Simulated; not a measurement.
# SbTe2I2, revPBE: a self-consistent calculation at fixed positions

Program: an electronic-structure code (development build), plane waves with its own PAW datasets. The cell is a known structure type with other elements put in, then strained and with its atoms displaced. It was generated, and needn't be a real material.

## Input

Lengths are in Å, energies in eV and positions fractional. Keys for the starting density, mixing and convergence are left out.

```yaml
crystal:
  lattice:
    - [2.313483, 4.068043, 0.154033]
    - [-2.302866, 4.061914, 0.050953]
    - [-2.055604, 1.639877, 11.515661]
  atoms:
    - { symbol: Sb, position: [0.9529, 0.012385, 0.993408] }
    - { symbol: Te, position: [0.382516, 0.215913, 0.151711] }
    - { symbol: Te, position: [0.572226, 0.699463, 0.839865] }
    - { symbol: I, position: [0.822712, 0.446014, 0.318603] }
    - { symbol: I, position: [0.180973, 0.550112, 0.65708] }
kpoints:
  mp_grid: { grid: [5, 5, 2], shift: [0.0, 0.5, 0.0] }
magnetization:
  spin_polarized: false
scf:
  occupations: { method: fermi_dirac }
  lower_state_search: "off"
hamiltonian:
  pseudopotentials: { kind: paw }
  xc: revpbe
basis:
  ecutwfc: 420
```

## Result

- Free energy: -35501.4355 eV per cell, -7100.2871 eV per atom (its zero depends on the PAW datasets)
- Energy extrapolated to zero smearing: -35501.3423 eV per cell
- Valence electrons: 81
- k-points at the start of the run: 26
- Spin: not polarised

Electrons near each atom are the smooth valence density's integral over a sphere (radii in Å: Sb 1.40, Te 1.40, I 1.40). The spheres may overlap, only waves up to 11 Å⁻¹ are summed, and the values aren't ionic charges.

| Atom | Electrons |
|---|---|
| Sb 1 | 12.87 |
| Te 2 | 13.89 |
| Te 3 | 13.87 |
| I 4 | 15.00 |
| I 5 | 14.99 |

Long-wave Fourier components of the smooth valence density, as its integral over the cell times exp(-iG·r), in electrons:

| h k l | d, Å | Re | Im |
|---|---|---|---|
| 0 0 1 | 11.514 | 15.5 | -0.15 |
| 0 0 2 | 5.757 | -12.7 | -1.88 |
| 1 0 0 | 4.015 | 2.18 | 0.30 |
| 1 1 0 | 4.010 | -3.38 | -2.31 |
| 1 1 1 | 3.998 | -0.91 | 5.23 |
| 0 1 1 | 3.977 | -3.68 | -5.62 |
| 0 1 0 | 3.917 | -13.7 | -1.42 |
| 1 0 -1 | 3.856 | -13.9 | 4.76 |
| 0 0 3 | 3.838 | 12.1 | 5.07 |
| 1 0 1 | 3.730 | 3.33 | 0.89 |
| 0 1 2 | 3.618 | 9.35 | -3.08 |
| 1 1 -1 | 3.606 | 11.5 | -7.85 |
| 1 1 2 | 3.580 | 49.0 | 15.5 |
| 0 1 -1 | 3.488 | 42.8 | 1.73 |

This state isn't known to be the ground state.
